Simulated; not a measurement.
# Al4In2Si2Ni, a composed functional: a self-consistent calculation at fixed positions

Program: an electronic-structure code (development build), plane waves with its own PAW datasets. The cell is a known structure type with other elements put in, then strained and with its atoms displaced. It was generated, and needn't be a real material.

## Input

Lengths are in Å, energies in eV and positions fractional. Keys for the starting density, mixing and convergence are left out.

```yaml
crystal:
  lattice:
    - [0.185622, 4.187617, 0.015286]
    - [4.299365, 0.185622, 0.071464]
    - [2.075322, 2.150863, -9.491749]
  atoms:
    - { symbol: Al, position: [0.083352, 0.593013, 0.85424] }
    - { symbol: Al, position: [0.583531, 0.055374, 0.857851] }
    - { symbol: Al, position: [0.945183, 0.438878, 0.13343] }
    - { symbol: Al, position: [0.409497, 0.927347, 0.142172] }
    - { symbol: In, position: [0.135079, 0.210911, 0.62391] }
    - { symbol: In, position: [0.816119, 0.828208, 0.363644] }
    - { symbol: Si, position: [0.368597, 0.340831, 0.33844] }
    - { symbol: Si, position: [0.637174, 0.631746, 0.68037] }
    - { symbol: Ni, position: [0.050934, 0.995482, 0.997808] }
kpoints:
  mp_grid: { grid: [5, 4, 2], shift: [0.0, 0.0, 0.5] }
magnetization:
  spin_polarized: false
scf:
  occupations: { method: fermi_dirac }
  lower_state_search: "off"
hamiltonian:
  pseudopotentials: { kind: paw }
  xc:
    exchange: { pbe: { weight: 1.0, kappa: 1.022, mu: 0.1275 } }
    correlation: lyp
basis:
  ecutwfc: 420
```

## Result

- Free energy: -20176.8881 eV per cell, -2241.8765 eV per atom (its zero depends on the PAW datasets)
- Energy extrapolated to zero smearing: -20176.8337 eV per cell
- Valence electrons: 64
- k-points at the start of the run: 20
- Spin: not polarised

Electrons near each atom are the smooth valence density's integral over a sphere (radii in Å: Al 1.40, In 1.40, Si 1.40, Ni 1.38). The spheres may overlap, only waves up to 11 Å⁻¹ are summed, and the values aren't ionic charges.

| Atom | Electrons |
|---|---|
| Al 1 | 2.16 |
| Al 2 | 2.17 |
| Al 3 | 2.09 |
| Al 4 | 2.16 |
| In 5 | 11.50 |
| In 6 | 11.48 |
| Si 7 | 3.16 |
| Si 8 | 3.24 |
| Ni 9 | 18.00 |

Long-wave Fourier components of the smooth valence density, as its integral over the cell times exp(-iG·r), in electrons:

| h k l | d, Å | Re | Im |
|---|---|---|---|
| 0 0 1 | 9.531 | 3.96 | -0.07 |
| 0 0 2 | 4.766 | 10.8 | 0.63 |
| 0 1 0 | 4.211 | 19.9 | -0.24 |
| 0 1 1 | 4.151 | 21.9 | 0.18 |
| 1 0 0 | 4.083 | 22.1 | -3.53 |
| 1 0 1 | 4.074 | 17.8 | -3.87 |
| 0 1 -1 | 3.610 | 2.25 | 3.41 |
| 0 1 2 | 3.498 | 1.26 | 1.48 |
| 1 0 -1 | 3.498 | 0.44 | -6.68 |
| 1 0 2 | 3.481 | 2.39 | -8.10 |
| 0 0 3 | 3.177 | 26.5 | 1.42 |
| 1 1 1 | 3.130 | 28.9 | -2.65 |
| 1 1 0 | 2.999 | 2.59 | -4.18 |
| 1 1 2 | 2.949 | -1.02 | -4.70 |

This state isn't known to be the ground state.
